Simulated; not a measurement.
# SmBRh3, a composed functional: a self-consistent calculation at fixed positions

Program: an electronic-structure code (development build), plane waves with its own PAW datasets. The cell is a known structure type with other elements put in, at an estimated volume. It was generated, and needn't be a real material.

## Input

Lengths are in Å, energies in eV and positions fractional. Keys for the starting density, mixing and convergence are left out.

```yaml
crystal:
  lattice:
    - [4.107687, 0.0, 0.0]
    - [0.0, 4.107687, 0.0]
    - [0.0, 0.0, 4.107687]
  atoms:
    - { symbol: Sm, position: [0.0, 0.0, 0.0] }
    - { symbol: B, position: [0.5, 0.5, 0.5] }
    - { symbol: Rh, position: [0.0, 0.5, 0.5] }
    - { symbol: Rh, position: [0.5, 0.0, 0.5] }
    - { symbol: Rh, position: [0.5, 0.5, 0.0] }
kpoints:
  mp_grid: { grid: [5, 5, 5], shift: [0.0, 0.0, 0.0] }
magnetization:
  spin_polarized: false
scf:
  occupations: { method: fermi_dirac }
  lower_state_search: standard
hamiltonian:
  pseudopotentials: { kind: paw }
  xc: { exchange: r2scan, correlation: pbe }
basis:
  ecutwfc: 500
```

## Result

- Free energy: -27656.1678 eV per cell, -5531.2336 eV per atom (its zero depends on the PAW datasets)
- Energy extrapolated to zero smearing: -27656.0089 eV per cell
- Valence electrons: 70
- k-points at the start of the run: 63 (the crystal's symmetry wasn't imposed)
- Spin: not polarised

Electrons near each atom are the smooth valence density's integral over a sphere (radii in Å: Sm 1.40, B 1.15, Rh 1.40). The spheres may overlap, only waves up to 11 Å⁻¹ are summed, and the values aren't ionic charges.

| Atom | Electrons |
|---|---|
| Sm 1 | 13.91 |
| B 2 | 3.64 |
| Rh 3 | 16.66 |
| Rh 4 | 16.66 |
| Rh 5 | 16.66 |

Long-wave Fourier components of the smooth valence density, as its integral over the cell times exp(-iG·r), in electrons:

| h k l | d, Å | Re | Im |
|---|---|---|---|
| 0 0 1 | 4.108 | -3.98 | 0.00 |
| 0 1 0 | 4.108 | -3.98 | 0.00 |
| 1 0 0 | 4.108 | -3.98 | 0.00 |
| 0 1 1 | 2.905 | -0.82 | 0.00 |
| 0 1 -1 | 2.905 | -0.82 | 0.00 |
| 1 0 1 | 2.905 | -0.82 | 0.00 |
| 1 0 -1 | 2.905 | -0.82 | 0.00 |
| 1 1 0 | 2.905 | -0.82 | 0.00 |
| 1 -1 0 | 2.905 | -0.82 | 0.00 |
| 1 1 1 | 2.372 | 31.0 | 0.00 |
| 1 1 -1 | 2.372 | 31.0 | 0.00 |
| 1 -1 1 | 2.372 | 31.0 | 0.00 |
| 1 -1 -1 | 2.372 | 31.0 | 0.00 |
| 0 0 2 | 2.054 | 26.6 | 0.00 |

This state isn't known to be the ground state.
